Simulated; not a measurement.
# ZrSnRh, revPBE +U: a self-consistent calculation at fixed positions

Program: an electronic-structure code (development build), plane waves with its own PAW datasets. The cell is a known structure type with other elements put in, then strained and with its atoms displaced. It was generated, and needn't be a real material.

## Input

Lengths are in Å, energies in eV and positions fractional. Keys for the starting density, mixing and convergence are left out.

```yaml
crystal:
  lattice:
    - [-0.002429, 3.043157, 3.045587]
    - [3.039479, 0.008604, 3.034555]
    - [3.042796, 3.035442, 0.005286]
  atoms:
    - { symbol: Zr, position: [0.971403, 0.018006, 0.992194] }
    - { symbol: Sn, position: [0.24727, 0.258828, 0.249288] }
    - { symbol: Rh, position: [0.472886, 0.515759, 0.511339] }
kpoints:
  mp_grid: { grid: [5, 5, 5], shift: [0.5, 0.5, 0.0] }
magnetization:
  spin_polarized: false
scf:
  occupations: { method: methfessel_paxton, width: 0.0134 }
  lower_state_search: "off"
hamiltonian:
  pseudopotentials: { kind: paw }
  xc: revpbe
  hubbard:
    projectors: all-electron-ortho-atomic
    sites: [{ species: Rh, l: d, u_eff: 3.96 }]
basis:
  ecutwfc: 420
```

## Result

- Free energy: -16624.0269 eV per cell, -5541.3423 eV per atom (its zero depends on the PAW datasets)
- Energy extrapolated to zero smearing: -16624.0269 eV per cell
- Valence electrons: 43
- k-points at the start of the run: 63
- Spin: not polarised

Electrons near each atom are the smooth valence density's integral over a sphere (radii in Å: Zr 1.40, Sn 1.40, Rh 1.40). The spheres may overlap, only waves up to 11 Å⁻¹ are summed, and the values aren't ionic charges.

| Atom | Electrons |
|---|---|
| Zr 1 | 10.24 |
| Sn 2 | 12.98 |
| Rh 3 | 16.56 |

Eigenvalues of the Hubbard occupation matrices (for one spin):

- Rh 3 4d: 0.85 0.85 0.86 0.87 0.87

Long-wave Fourier components of the smooth valence density, as its integral over the cell times exp(-iG·r), in electrons:

| h k l | d, Å | Re | Im |
|---|---|---|---|
| 1 0 0 | 3.516 | -5.00 | -10.0 |
| 1 1 1 | 3.513 | -4.92 | 10.0 |
| 0 0 1 | 3.505 | -5.14 | -7.98 |
| 0 1 0 | 3.499 | -5.68 | -8.76 |
| 0 1 1 | 3.042 | 8.44 | -1.81 |
| 1 1 0 | 3.037 | 8.53 | 1.50 |
| 1 0 1 | 3.035 | 8.37 | 2.26 |
| 2 1 1 | 2.153 | 16.5 | 2.22 |
| 1 0 -1 | 2.151 | 16.5 | 2.32 |
| 1 1 2 | 2.149 | 16.7 | -0.10 |
| 1 -1 0 | 2.148 | 16.3 | 3.44 |
| 1 2 1 | 2.147 | 16.7 | -1.24 |
| 0 1 -1 | 2.141 | 16.6 | -1.13 |
| 1 -1 -1 | 1.836 | -3.17 | 3.23 |

This state isn't known to be the ground state.
